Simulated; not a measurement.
# F8Na2Au2, PBE: a self-consistent calculation at fixed positions

Program: an electronic-structure code (development build), plane waves with its own PAW datasets. The cell is strained, with displaced atoms. It was generated, and needn't be a real material.

## Input

Lengths are in Å, energies in eV and positions fractional. Keys for the starting density, mixing and convergence are left out.

```yaml
crystal:
  lattice:
    - [-0.023255, 5.635859, -0.082487]
    - [5.66465, -0.023255, 0.062288]
    - [2.762772, 2.883012, -5.327954]
  atoms:
    - { symbol: F, position: [0.799379, 0.319762, 0.734634] }
    - { symbol: F, position: [0.298292, 0.469886, 0.747544] }
    - { symbol: F, position: [0.482872, 0.945607, 0.703819] }
    - { symbol: F, position: [0.974692, 0.801827, 0.726676] }
    - { symbol: F, position: [0.700542, 0.546054, 0.250983] }
    - { symbol: F, position: [0.196006, 0.706225, 0.2575] }
    - { symbol: F, position: [0.03391, 0.209508, 0.237591] }
    - { symbol: F, position: [0.538403, 0.049451, 0.252738] }
    - { symbol: Na, position: [0.271396, 0.253158, 0.493094] }
    - { symbol: Na, position: [0.739303, 0.757234, 0.532396] }
    - { symbol: Au, position: [0.50902, 0.021993, 0.008675] }
    - { symbol: Au, position: [0.00887, 0.525523, 0.969521] }
kpoints:
  mp_grid: { grid: [4, 4, 4], shift: [0.0, 0.0, 0.5] }
magnetization:
  spin_polarized: false
scf:
  occupations: { method: fermi_dirac }
  lower_state_search: "off"
hamiltonian:
  pseudopotentials: { kind: paw }
  xc: pbe
basis:
  ecutwfc: 420
```

## Result

- Free energy: -35735.0132 eV per cell, -2977.9178 eV per atom (its zero depends on the PAW datasets)
- Energy extrapolated to zero smearing: -35735.0130 eV per cell
- Valence electrons: 112
- k-points at the start of the run: 32
- Spin: not polarised

Electrons near each atom are the smooth valence density's integral over a sphere (radii in Å: F 0.96, Na 1.40, Au 1.40). The spheres may overlap, only waves up to 11 Å⁻¹ are summed, and the values aren't ionic charges.

| Atom | Electrons |
|---|---|
| F 1 | 6.70 |
| F 2 | 6.81 |
| F 3 | 6.64 |
| F 4 | 6.78 |
| F 5 | 6.70 |
| F 6 | 6.65 |
| F 7 | 6.67 |
| F 8 | 6.80 |
| Na 9 | 8.24 |
| Na 10 | 8.45 |
| Au 11 | 18.26 |
| Au 12 | 18.62 |

Long-wave Fourier components of the smooth valence density, as the integral over the cell of the density times exp(-iG·r), in electrons:

| h k l | d, Å | Re | Im |
|---|---|---|---|
| 0 0 1 | 5.315 | 12.2 | 3.03 |
| 0 1 0 | 5.044 | -0.86 | 1.43 |
| 1 0 1 | 5.039 | 0.83 | 3.36 |
| 0 1 1 | 4.954 | -5.20 | -5.78 |
| 1 0 0 | 4.920 | -1.33 | 0.64 |
| 1 -1 0 | 4.010 | -25.6 | -2.38 |
| 1 1 1 | 3.979 | -22.9 | 1.77 |
| 1 -1 1 | 3.258 | -36.4 | -2.14 |
| 1 1 2 | 3.193 | -39.6 | 6.62 |
| 1 1 0 | 3.177 | -36.3 | 5.57 |
| 1 -1 -1 | 3.147 | -33.7 | -0.72 |
| 1 0 2 | 3.039 | 1.66 | 5.15 |
| 0 1 -1 | 3.034 | 1.92 | 2.48 |
| 0 1 2 | 2.975 | 5.37 | -9.52 |

This state isn't known to be the ground state.
